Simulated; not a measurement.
# Bi2F4O2Mg3, PBE: a self-consistent calculation at fixed positions

Program: an electronic-structure code (development build), plane waves with its own PAW datasets. The cell is a stack of two films. It was generated, and needn't be a real material.

## Input

Lengths are in Å, energies in eV and positions fractional. Keys for the starting density, mixing and convergence are left out.

```yaml
crystal:
  lattice:
    - [3.846341, 0.01099, -0.058886]
    - [-0.017794, -6.303681, -0.03672]
    - [-0.122445, 0.047157, 7.779297]
  atoms:
    - { symbol: Bi, position: [0.703422, 0.13024, 0.121164] }
    - { symbol: Bi, position: [0.163332, 0.736457, 0.336364] }
    - { symbol: F, position: [0.676686, 0.572525, 0.10546] }
    - { symbol: F, position: [0.206434, 0.263416, 0.349891] }
    - { symbol: O, position: [0.673793, 0.933442, 0.353318] }
    - { symbol: O, position: [0.20334, 0.906476, 0.107564] }
    - { symbol: Mg, position: [0.608725, 0.592416, 0.882116] }
    - { symbol: F, position: [0.657357, 0.821714, 0.603053] }
    - { symbol: F, position: [0.138536, 0.35021, 0.721763] }
    - { symbol: Mg, position: [0.62367, 0.217679, 0.569302] }
    - { symbol: Mg, position: [0.160071, 0.966892, 0.73539] }
kpoints:
  mp_grid: { grid: [5, 3, 3], shift: [0.0, 0.5, 0.0] }
magnetization:
  spin_polarized: false
scf:
  occupations: { method: fermi_dirac }
  lower_state_search: "off"
hamiltonian:
  pseudopotentials: { kind: paw }
  xc: pbe
basis:
  ecutwfc: 420
```

## Result

- Free energy: -34932.4475 eV per cell, -3175.6770 eV per atom (its zero depends on the PAW datasets)
- Energy extrapolated to zero smearing: -34932.3809 eV per cell
- Valence electrons: 100
- k-points at the start of the run: 23
- Spin: not polarised

Electrons near each atom are the smooth valence density's integral over a sphere (radii in Å: Bi 1.40, F 0.96, O 0.95, Mg 1.40). The spheres may overlap, only waves up to 11 Å⁻¹ are summed, and the values aren't ionic charges.

| Atom | Electrons |
|---|---|
| Bi 1 | 12.66 |
| Bi 2 | 12.73 |
| F 3 | 6.74 |
| F 4 | 6.64 |
| O 5 | 5.64 |
| O 6 | 5.62 |
| Mg 7 | 9.33 |
| F 8 | 6.66 |
| F 9 | 6.63 |
| Mg 10 | 8.73 |
| Mg 11 | 8.81 |

Long-wave Fourier components of the smooth valence density, as its integral over the cell times exp(-iG·r), in electrons:

| h k l | d, Å | Re | Im |
|---|---|---|---|
| 0 0 1 | 7.776 | -3.81 | -8.36 |
| 0 1 0 | 6.303 | 13.0 | 3.70 |
| 0 1 -1 | 4.926 | -11.0 | 7.31 |
| 0 1 1 | 4.868 | -2.28 | -2.84 |
| 0 0 2 | 3.888 | -10.8 | -8.83 |
| 1 0 0 | 3.845 | -6.51 | 4.40 |
| 1 0 -1 | 3.490 | -3.69 | 9.24 |
| 1 0 1 | 3.405 | -1.91 | 6.28 |
| 0 1 -2 | 3.327 | 7.56 | 9.62 |
| 0 1 2 | 3.292 | -14.5 | -13.0 |
| 1 -1 0 | 3.291 | 0.83 | -2.37 |
| 1 1 0 | 3.274 | 5.36 | -1.53 |
| 0 2 0 | 3.152 | -8.28 | -2.33 |
| 1 -1 -1 | 3.053 | 5.46 | -19.6 |

This state isn't known to be the ground state.
